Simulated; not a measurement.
# Bi2O2Cl2, PBE: a self-consistent calculation at fixed positions

Program: an electronic-structure code (development build), plane waves with its own PAW datasets. The cell is a known structure type with other elements put in, then strained and with its atoms displaced. It was generated, and needn't be a real material.

## Input

Lengths are in Å, energies in eV and positions fractional. Keys for the starting density, mixing and convergence are left out.

```yaml
crystal:
  lattice:
    - [3.885017, 0.011596, -0.035123]
    - [0.011596, 3.902203, -0.020404]
    - [-0.072443, -0.042085, 8.100911]
  atoms:
    - { symbol: Bi, position: [0.989325, 0.51371, 0.147888] }
    - { symbol: Bi, position: [0.512008, 0.004441, 0.831557] }
    - { symbol: O, position: [0.004663, 0.97678, 0.003573] }
    - { symbol: O, position: [0.470534, 0.47084, 0.000985] }
    - { symbol: Cl, position: [0.010772, 0.478626, 0.644401] }
    - { symbol: Cl, position: [0.487921, 0.957732, 0.33842] }
kpoints:
  mp_grid: { grid: [5, 5, 3], shift: [0.5, 0.5, 0.0] }
magnetization:
  spin_polarized: false
scf:
  occupations: { method: fermi_dirac }
  lower_state_search: "off"
hamiltonian:
  pseudopotentials: { kind: paw }
  xc: pbe
basis:
  ecutwfc: 420
```

## Result

- Free energy: -28089.1914 eV per cell, -4681.5319 eV per atom (its zero depends on the PAW datasets)
- Energy extrapolated to zero smearing: -28089.1914 eV per cell
- Valence electrons: 56
- k-points at the start of the run: 38
- Spin: not polarised

Electrons near each atom are the smooth valence density's integral over a sphere (radii in Å: Bi 1.40, O 0.95, Cl 1.28). The spheres may overlap, only waves up to 11 Å⁻¹ are summed, and the values aren't ionic charges.

| Atom | Electrons |
|---|---|
| Bi 1 | 12.66 |
| Bi 2 | 12.52 |
| O 3 | 5.66 |
| O 4 | 5.66 |
| Cl 5 | 6.15 |
| Cl 6 | 6.18 |

Long-wave Fourier components of the smooth valence density, as its integral over the cell times exp(-iG·r), in electrons:

| h k l | d, Å | Re | Im |
|---|---|---|---|
| 0 0 1 | 8.100 | 18.7 | 0.32 |
| 0 0 2 | 4.050 | -1.08 | -1.68 |
| 0 1 0 | 3.902 | -0.06 | 0.99 |
| 1 0 0 | 3.885 | 0.08 | -0.38 |
| 0 1 -1 | 3.530 | -2.75 | -8.24 |
| 1 0 -1 | 3.527 | 0.84 | 8.15 |
| 0 1 1 | 3.501 | 1.71 | 8.02 |
| 1 0 1 | 3.478 | 0.55 | -8.10 |
| 1 0 -2 | 2.829 | 2.39 | 18.2 |
| 0 1 -2 | 2.825 | -1.85 | -19.5 |
| 0 1 2 | 2.796 | -2.67 | 18.2 |
| 1 0 2 | 2.779 | 2.37 | -20.1 |
| 1 1 0 | 2.761 | -12.1 | 1.62 |
| 1 -1 0 | 2.745 | -11.7 | -0.26 |

This state isn't known to be the ground state.
